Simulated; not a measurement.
# Mg2In2, r2SCAN: a self-consistent calculation at fixed positions

Program: an electronic-structure code (development build), plane waves with its own PAW datasets. The cell is strained, with displaced atoms. It was generated, and needn't be a real material.

## Input

Lengths are in Å, energies in eV and positions fractional. Keys for the starting density, mixing and convergence are left out.

```yaml
crystal:
  lattice:
    - [4.622907, 0.106176, -0.210408]
    - [0.106176, 4.247987, -0.012521]
    - [-0.201771, -0.012007, 4.536161]
  atoms:
    - { symbol: Mg, position: [0.014757, 0.478906, 0.491205] }
    - { symbol: Mg, position: [0.50483, 0.970886, 0.492898] }
    - { symbol: In, position: [0.970061, 0.980705, 0.988057] }
    - { symbol: In, position: [0.489267, 0.523552, 0.013795] }
kpoints:
  mp_grid: { grid: [4, 4, 4], shift: [0.5, 0.0, 0.0] }
magnetization:
  spin_polarized: false
scf:
  occupations: { method: methfessel_paxton, width: 0.0328 }
  lower_state_search: "off"
hamiltonian:
  pseudopotentials: { kind: paw }
  xc: r2scan
basis:
  ecutwfc: 500
```

## Result

- Free energy: -15076.6912 eV per cell, -3769.1728 eV per atom (its zero depends on the PAW datasets)
- Energy extrapolated to zero smearing: -15076.6911 eV per cell
- Valence electrons: 46
- k-points at the start of the run: 32
- Spin: not polarised

Electrons near each atom are the smooth valence density's integral over a sphere (radii in Å: Mg 1.40, In 1.40). The spheres may overlap, only waves up to 11 Å⁻¹ are summed, and the values aren't ionic charges.

| Atom | Electrons |
|---|---|
| Mg 1 | 8.87 |
| Mg 2 | 8.89 |
| In 3 | 11.52 |
| In 4 | 11.53 |

Long-wave Fourier components of the smooth valence density, as the integral over the cell of the density times exp(-iG·r), in electrons:

| h k l | d, Å | Re | Im |
|---|---|---|---|
| 1 0 0 | 4.605 | -0.19 | 0.68 |
| 0 0 1 | 4.522 | 3.36 | -0.94 |
| 0 1 0 | 4.244 | -0.03 | 3.00 |
| 1 0 -1 | 3.382 | 0.11 | 0.19 |
| 1 1 0 | 3.198 | 1.20 | 0.40 |
| 0 1 -1 | 3.099 | 0.05 | 0.40 |
| 0 1 1 | 3.091 | 0.13 | 3.03 |
| 1 0 1 | 3.091 | -0.26 | 2.54 |
| 1 -1 0 | 3.049 | 1.34 | 5.27 |
| 1 1 -1 | 2.693 | 26.8 | 2.23 |
| 1 -1 -1 | 2.599 | 25.5 | -1.62 |
| 1 1 1 | 2.535 | 25.0 | 3.22 |
| 1 -1 1 | 2.463 | 24.8 | -0.50 |
| 2 0 0 | 2.303 | 23.2 | 1.33 |

This state isn't known to be the ground state.
